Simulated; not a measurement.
# IF, revPBE: a self-consistent calculation at fixed positions

Program: an electronic-structure code (development build), plane waves with its own PAW datasets. The cell is a known structure type with other elements put in, at an estimated volume. It was generated, and needn't be a real material.

## Input

Lengths are in Å, energies in eV and positions fractional. Keys for the starting density, mixing and convergence are left out.

```yaml
crystal:
  lattice:
    - [1.951468, 3.380037, 0.0]
    - [-1.951468, 3.380037, 0.0]
    - [0.0, 0.0, 4.005617]
  atoms:
    - { symbol: I, position: [0.0, 0.0, 0.0] }
    - { symbol: F, position: [0.3333, 0.3334, 0.5] }
kpoints:
  mp_grid: { grid: [5, 5, 5], shift: [0.0, 0.0, 0.0] }
magnetization:
  spin_polarized: false
scf:
  occupations: { method: fermi_dirac }
  lower_state_search: "off"
hamiltonian:
  pseudopotentials: { kind: paw }
  xc: revpbe
basis:
  ecutwfc: 420
```

## Result

- Free energy: -8326.3897 eV per cell, -4163.1948 eV per atom (its zero depends on the PAW datasets)
- Energy extrapolated to zero smearing: -8326.3061 eV per cell
- Valence electrons: 24
- k-points at the start of the run: 27
- Spin: not polarised

Electrons near each atom are the smooth valence density's integral over a sphere (radii in Å: I 1.40, F 0.96). The spheres may overlap, only waves up to 11 Å⁻¹ are summed, and the values aren't ionic charges.

| Atom | Electrons |
|---|---|
| I 1 | 14.69 |
| F 2 | 6.51 |

Long-wave Fourier components of the smooth valence density, as its integral over the cell times exp(-iG·r), in electrons:

| h k l | d, Å | Re | Im |
|---|---|---|---|
| 0 0 1 | 4.006 | 6.06 | 0.00 |
| 0 1 0 | 3.380 | 8.04 | -5.00 |
| 1 1 0 | 3.380 | 8.04 | 5.00 |
| 1 0 0 | 3.380 | 8.04 | -5.00 |
| 0 1 1 | 2.583 | 11.2 | 4.29 |
| 0 1 -1 | 2.583 | 11.2 | 4.29 |
| 1 0 1 | 2.583 | 11.2 | 4.29 |
| 1 0 -1 | 2.583 | 11.2 | 4.29 |
| 1 1 1 | 2.583 | 11.2 | -4.29 |
| 1 1 -1 | 2.583 | 11.2 | -4.29 |
| 0 0 2 | 2.003 | 10.5 | 0.00 |
| 1 2 0 | 1.952 | 10.1 | 0.00 |
| 1 -1 0 | 1.952 | 10.1 | 0.00 |
| 2 1 0 | 1.952 | 10.1 | 0.00 |

This state isn't known to be the ground state.
